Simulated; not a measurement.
# Cs2Os2I6, r2SCAN: a self-consistent calculation at fixed positions

Program: an electronic-structure code (development build), plane waves with its own PAW datasets. The cell is a slab in vacuum. It was generated, and needn't be a real material.

## Input

Lengths are in Å, energies in eV and positions fractional. Keys for the starting density, mixing and convergence are left out.

```yaml
crystal:
  lattice:
    - [6.604937, 0.0, 0.0]
    - [-0.336817, -7.806341, 0.0]
    - [0.0, 0.0, 13.88496]
  atoms:
    - { symbol: Cs, position: [0.734481, 0.383729, 0.053066] }
    - { symbol: Cs, position: [0.266899, 0.859702, 0.220087] }
    - { symbol: Os, position: [0.005873, 0.365877, 0.368434] }
    - { symbol: Os, position: [0.49727, 0.392094, 0.367138] }
    - { symbol: I, position: [0.243459, 0.618491, 0.443579] }
    - { symbol: I, position: [0.747384, 0.628743, 0.297744] }
    - { symbol: I, position: [0.240694, 0.369102, 0.229917] }
    - { symbol: I, position: [0.766454, 0.149611, 0.310244] }
    - { symbol: I, position: [0.270475, 0.146717, 0.44083] }
    - { symbol: I, position: [0.751429, 0.893435, 0.040342] }
kpoints:
  mp_grid: { grid: [3, 3, 1], shift: [0.0, 0.5, 0.0] }
magnetization:
  spin_polarized: false
scf:
  occupations: { method: fermi_dirac }
  lower_state_search: "off"
hamiltonian:
  pseudopotentials: { kind: paw }
  xc: r2scan
basis:
  ecutwfc: 500
```

## Result

- Free energy: -79336.5482 eV per cell, -7933.6548 eV per atom (its zero depends on the PAW datasets)
- Energy extrapolated to zero smearing: -79336.4762 eV per cell
- Valence electrons: 152
- k-points at the start of the run: 5
- Spin: not polarised

Electrons near each atom are the smooth valence density's integral over a sphere (radii in Å: Cs 1.40, Os 1.40, I 1.40). The spheres may overlap, only waves up to 11 Å⁻¹ are summed, and the values aren't ionic charges.

| Atom | Electrons |
|---|---|
| Cs 1 | 6.67 |
| Cs 2 | 6.68 |
| Os 3 | 15.03 |
| Os 4 | 14.88 |
| I 5 | 15.17 |
| I 6 | 15.17 |
| I 7 | 15.29 |
| I 8 | 15.28 |
| I 9 | 15.19 |
| I 10 | 15.11 |

Long-wave Fourier components of the smooth valence density, as its integral over the cell times exp(-iG·r), in electrons:

| h k l | d, Å | Re | Im |
|---|---|---|---|
| 0 0 1 | 13.885 | -35.3 | -97.4 |
| 0 1 0 | 7.806 | -23.5 | -23.8 |
| 0 0 2 | 6.942 | -5.83 | 49.3 |
| 0 1 1 | 6.805 | 1.05 | 42.6 |
| 0 1 -1 | 6.805 | 43.0 | -1.35 |
| 1 0 0 | 6.599 | -0.40 | -0.39 |
| 1 0 1 | 5.960 | 1.84 | 35.0 |
| 1 0 -1 | 5.960 | -1.55 | 36.2 |
| 0 1 2 | 5.188 | 36.3 | -10.3 |
| 0 1 -2 | 5.188 | -7.88 | 32.0 |
| 1 -1 0 | 5.150 | 12.1 | 15.2 |
| 1 1 0 | 4.936 | -10.9 | 11.7 |
| 1 -1 1 | 4.829 | 13.9 | -3.03 |
| 1 -1 -1 | 4.829 | -3.76 | 12.2 |

This state isn't known to be the ground state.
